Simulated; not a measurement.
# Al5O7, revPBE0: a self-consistent calculation at fixed positions

Program: an electronic-structure code (development build), plane waves with its own PAW datasets. The system is an isolated atom, molecule or cluster in a periodic box.

## Input

Lengths are in Å, energies in eV and positions fractional. Keys for the starting density, mixing and convergence are left out.

```yaml
crystal:
  lattice:
    - [12.451729, 0.0, 0.0]
    - [0.0, 13.831263, 0.0]
    - [0.0, 0.0, 13.870616]
  atoms:
    - { symbol: Al, position: [0.454315722, 0.490505395, 0.525711242] }
    - { symbol: O, position: [0.405884957, 0.377696779, 0.532898808] }
    - { symbol: O, position: [0.578911011, 0.497402009, 0.481779475] }
    - { symbol: O, position: [0.45678429, 0.548925319, 0.629458383] }
    - { symbol: Al, position: [0.358363437, 0.266479607, 0.54697089] }
    - { symbol: O, position: [0.377303776, 0.550713984, 0.446490996] }
    - { symbol: Al, position: [0.457702742, 0.615175454, 0.734276433] }
    - { symbol: Al, position: [0.296003037, 0.625992811, 0.372898839] }
    - { symbol: O, position: [0.504796122, 0.717905834, 0.722551518] }
    - { symbol: O, position: [0.343260661, 0.733520393, 0.355922767] }
    - { symbol: O, position: [0.303261945, 0.565229051, 0.265723567] }
    - { symbol: Al, position: [0.703996963, 0.504323166, 0.438608048] }
kpoints:
  mp_grid: { grid: [1, 1, 1], shift: [0, 0, 0] }
magnetization:
  spin_polarized: false
scf:
  occupations: { method: fermi_dirac, width: 0.0608 }
hamiltonian:
  pseudopotentials: { kind: paw }
  xc: revpbe0
total_charge: -1
basis:
  ecutwfc: 420
```

## Result

- Free energy: -6671.5096 eV per cell, -555.9591 eV per atom (its zero depends on the PAW datasets)
- Valence electrons: 58
- k-points at the start of the run: 1
- Spin: not polarised

Electrons near each atom are the smooth valence density's integral over a sphere (radii in Å: Al 1.40, O 0.95). The spheres may overlap, only waves up to 11 Å⁻¹ are summed, and the values aren't ionic charges.

| Atom | Electrons |
|---|---|
| Al 1 | 5.64 |
| O 2 | 5.89 |
| O 3 | 5.88 |
| O 4 | 5.85 |
| Al 5 | 2.64 |
| O 6 | 5.76 |
| Al 7 | 3.88 |
| Al 8 | 4.30 |
| O 9 | 5.66 |
| O 10 | 5.55 |
| O 11 | 5.46 |
| Al 12 | 2.58 |

Long-wave Fourier components of the smooth valence density, as its integral over the cell times exp(-iG·r), in electrons:

| h k l | d, Å | Re | Im |
|---|---|---|---|
| 0 0 1 | 13.871 | -37.3 | -1.05 |
| 0 1 0 | 13.831 | -38.7 | 14.8 |
| 1 0 0 | 12.452 | -40.4 | -20.3 |
| 0 1 1 | 9.794 | 28.7 | -0.11 |
| 0 1 -1 | 9.794 | 25.1 | -5.07 |
| 1 0 1 | 9.266 | 18.2 | 4.09 |
| 1 0 -1 | 9.266 | 35.2 | 17.9 |
| 1 1 0 | 9.254 | 33.3 | 0.88 |
| 1 -1 0 | 9.254 | 20.5 | 21.2 |
| 1 1 1 | 7.698 | -14.1 | -8.52 |
| 1 1 -1 | 7.698 | -29.7 | 1.49 |
| 1 -1 1 | 7.698 | -16.9 | 5.32 |
| 1 -1 -1 | 7.698 | -19.8 | -17.1 |
| 0 0 2 | 6.935 | 5.73 | 2.47 |

This state isn't known to be the ground state.
